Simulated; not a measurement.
# Cs4As4Sn2, PBE: a self-consistent calculation at fixed positions

Program: an electronic-structure code (development build), plane waves with its own PAW datasets. The cell is a crystal's, with a point defect. It was generated, and needn't be a real material.

## Input

Lengths are in Å, energies in eV and positions fractional. Keys for the starting density, mixing and convergence are left out.

```yaml
crystal:
  lattice:
    - [-0.016173, -0.002748, 6.937717]
    - [7.265502, -3.840547, 3.45334]
    - [7.28523, 3.847284, -3.487433]
  atoms:
    - { symbol: Cs, position: [0.337382, 0.999572, 0.676846] }
    - { symbol: Cs, position: [0.628133, 0.000669, 0.294405] }
    - { symbol: Cs, position: [0.187251, 0.683701, 0.014333] }
    - { symbol: Cs, position: [0.842984, 0.320667, 0.993119] }
    - { symbol: As, position: [0.2397, 0.481782, 0.467101] }
    - { symbol: Sn, position: [0.748439, 0.494219, 0.507376] }
    - { symbol: As, position: [0.303958, 0.782409, 0.399512] }
    - { symbol: As, position: [0.668644, 0.227994, 0.573366] }
    - { symbol: Sn, position: [0.168159, 0.407173, 0.793133] }
    - { symbol: As, position: [0.869528, 0.542564, 0.266112] }
kpoints:
  mp_grid: { grid: [4, 3, 3], shift: [0.0, 0.5, 0.5] }
magnetization:
  spin_polarized: false
scf:
  occupations: { method: fermi_dirac }
  lower_state_search: "off"
hamiltonian:
  pseudopotentials: { kind: paw }
  xc: pbe
basis:
  ecutwfc: 420
```

## Result

- Free energy: -54157.5076 eV per cell, -5415.7508 eV per atom (its zero depends on the PAW datasets)
- Energy extrapolated to zero smearing: -54157.4340 eV per cell
- Valence electrons: 124
- k-points at the start of the run: 19
- Spin: not polarised

Electrons near each atom are the smooth valence density's integral over a sphere (radii in Å: Cs 1.40, As 1.40, Sn 1.40). The spheres may overlap, only waves up to 11 Å⁻¹ are summed, and the values aren't ionic charges.

| Atom | Electrons |
|---|---|
| Cs 1 | 6.69 |
| Cs 2 | 6.70 |
| Cs 3 | 6.70 |
| Cs 4 | 6.69 |
| As 5 | 14.17 |
| Sn 6 | 12.47 |
| As 7 | 13.93 |
| As 8 | 14.06 |
| Sn 9 | 12.32 |
| As 10 | 14.29 |

Long-wave Fourier components of the smooth valence density, as its integral over the cell times exp(-iG·r), in electrons:

| h k l | d, Å | Re | Im |
|---|---|---|---|
| 0 1 1 | 7.275 | 34.5 | 5.39 |
| 0 0 1 | 6.798 | -38.4 | -6.76 |
| 0 1 0 | 6.793 | -36.8 | -5.28 |
| 1 0 -1 | 6.274 | 5.72 | 0.23 |
| 1 1 0 | 6.251 | -1.80 | -0.90 |
| 1 1 -1 | 5.152 | -1.63 | -0.93 |
| 1 0 0 | 5.148 | 2.85 | -4.20 |
| 1 0 -2 | 4.213 | -29.1 | -5.14 |
| 1 -1 -1 | 4.208 | 20.3 | -2.74 |
| 1 1 1 | 4.197 | -16.2 | 0.12 |
| 1 2 0 | 4.196 | 25.9 | 4.27 |
| 0 1 2 | 4.103 | -27.8 | -14.0 |
| 0 2 1 | 4.100 | -22.4 | -8.01 |
| 1 -1 -2 | 3.984 | 8.57 | 2.83 |

This state isn't known to be the ground state.
